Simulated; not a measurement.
# NiSnF6, a composed functional: a self-consistent calculation at fixed positions

Program: an electronic-structure code (development build), plane waves with its own PAW datasets. The cell is a slab in vacuum. It was generated, and needn't be a real material.

## Input

Lengths are in Å, energies in eV and positions fractional. Keys for the starting density, mixing and convergence are left out.

```yaml
crystal:
  lattice:
    - [5.580442, 0.0, 0.0]
    - [-0.006292, 5.304194, 0.0]
    - [0.0, 0.0, 20.14943176]
  atoms:
    - { symbol: Ni, position: [0.641544, 0.655087, 0.46480604] }
    - { symbol: Sn, position: [0.139193, 0.158454, 0.47567767] }
    - { symbol: F, position: [0.627479, 0.857162, 0.57815188] }
    - { symbol: F, position: [0.449466, 0.270325, 0.502104] }
    - { symbol: F, position: [0.291561, 0.884666, 0.42184813] }
    - { symbol: F, position: [0.110559, 0.985307, 0.55056294] }
    - { symbol: F, position: [0.848367, 0.041841, 0.4394486] }
    - { symbol: F, position: [0.004977, 0.440364, 0.50908842] }
kpoints:
  mp_grid: { grid: [3, 4, 1], shift: [0.0, 0.0, 0.0] }
magnetization:
  spin_polarized: false
scf:
  occupations: { method: fermi_dirac, width: 0.0123 }
  lower_state_search: "off"
hamiltonian:
  pseudopotentials: { kind: paw }
  xc: { exchange: r2scan, correlation: pbe }
efield:
  axis: 3
  dipole_correction: true
basis:
  ecutwfc: 500
```

## Result

- Free energy: -16734.7570 eV per cell, -2091.8446 eV per atom (its zero depends on the PAW datasets)
- Energy extrapolated to zero smearing: -16734.7412 eV per cell
- Valence electrons: 74
- k-points at the start of the run: 7
- Spin: not polarised

Electrons near each atom are the smooth valence density's integral over a sphere (radii in Å: Ni 1.38, Sn 1.40, F 0.96). The spheres may overlap, only waves up to 11 Å⁻¹ are summed, and the values aren't ionic charges.

| Atom | Electrons |
|---|---|
| Ni 1 | 16.50 |
| Sn 2 | 13.62 |
| F 3 | 6.46 |
| F 4 | 6.74 |
| F 5 | 6.73 |
| F 6 | 6.85 |
| F 7 | 6.79 |
| F 8 | 6.81 |

Long-wave Fourier components of the smooth valence density, as the integral over the cell of the density times exp(-iG·r), in electrons:

| h k l | d, Å | Re | Im |
|---|---|---|---|
| 0 0 1 | 20.149 | -70.3 | -5.70 |
| 0 0 2 | 10.075 | 59.9 | 10.7 |
| 0 0 3 | 6.716 | -45.1 | -14.5 |
| 1 0 0 | 5.580 | -0.02 | 1.11 |
| 1 0 1 | 5.378 | -0.76 | -0.73 |
| 1 0 -1 | 5.378 | 0.13 | -1.23 |
| 0 1 0 | 5.304 | 12.2 | 3.56 |
| 0 1 1 | 5.129 | -9.84 | -2.44 |
| 0 1 -1 | 5.129 | -11.0 | -2.21 |
| 0 0 4 | 5.037 | 28.9 | 16.8 |
| 1 0 2 | 4.882 | 1.28 | -0.22 |
| 1 0 -2 | 4.882 | 1.05 | 1.37 |
| 0 1 2 | 4.693 | 4.19 | -1.01 |
| 0 1 -2 | 4.693 | 6.63 | -1.00 |

This state isn't known to be the ground state. Spin polarisation was switched off, and a magnetic state may lie much lower.
